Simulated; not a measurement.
# CuYbS2, a composed functional: a self-consistent calculation at fixed positions

Program: an electronic-structure code (development build), plane waves with its own PAW datasets. The cell is a known structure type with other elements put in, at an estimated volume. It was generated, and needn't be a real material.

## Input

Lengths are in Å, energies in eV and positions fractional. Keys for the starting density, mixing and convergence are left out.

```yaml
crystal:
  lattice:
    - [3.660729, 0.0, 0.0]
    - [-1.830365, 3.170285, 0.0]
    - [0.0, -2.11352, 6.718037]
  atoms:
    - { symbol: Cu, position: [0.0, 0.0, 0.0] }
    - { symbol: Yb, position: [0.5, 0.0, 0.5] }
    - { symbol: S, position: [0.23346, 0.46692, 0.70038] }
    - { symbol: S, position: [0.76654, 0.53308, 0.29962] }
kpoints:
  mp_grid: { grid: [6, 6, 3], shift: [0.0, 0.5, 0.5] }
magnetization:
  spin_polarized: false
scf:
  occupations: { method: fermi_dirac, width: 0.0613 }
  lower_state_search: "off"
hamiltonian:
  pseudopotentials: { kind: paw }
  xc: { exchange: rpw86, correlation: pbe }
basis:
  ecutwfc: 420
```

## Result

- Free energy: -22352.7587 eV per cell, -5588.1897 eV per atom (its zero depends on the PAW datasets)
- Energy extrapolated to zero smearing: -22352.7231 eV per cell
- Valence electrons: 55
- k-points at the start of the run: 33
- Spin: not polarised

Electrons near each atom are the smooth valence density's integral over a sphere (radii in Å: Cu 1.40, Yb 1.40, S 1.32). The spheres may overlap, only waves up to 11 Å⁻¹ are summed, and the values aren't ionic charges.

| Atom | Electrons |
|---|---|
| Cu 1 | 17.89 |
| Yb 2 | 22.46 |
| S 3 | 5.52 |
| S 4 | 5.52 |

Long-wave Fourier components of the smooth valence density, as its integral over the cell times exp(-iG·r), in electrons:

| h k l | d, Å | Re | Im |
|---|---|---|---|
| 0 0 1 | 6.718 | -7.16 | 0.00 |
| 0 0 2 | 3.359 | 27.6 | 0.00 |
| 0 1 -1 | 3.132 | -1.38 | 0.00 |
| 1 0 0 | 3.132 | -1.38 | 0.00 |
| 1 -1 0 | 3.132 | -1.38 | 0.00 |
| 0 1 0 | 3.024 | 25.8 | 0.00 |
| 1 0 -1 | 3.024 | 25.8 | 0.00 |
| 1 -1 1 | 3.024 | 25.8 | 0.00 |
| 0 1 -2 | 2.683 | 33.0 | 0.00 |
| 1 0 1 | 2.683 | 33.0 | 0.00 |
| 1 -1 -1 | 2.683 | 33.0 | 0.00 |
| 0 1 1 | 2.492 | 0.70 | 0.00 |
| 1 -1 2 | 2.492 | 0.70 | 0.00 |
| 1 0 -2 | 2.492 | 0.70 | 0.00 |

This state isn't known to be the ground state.
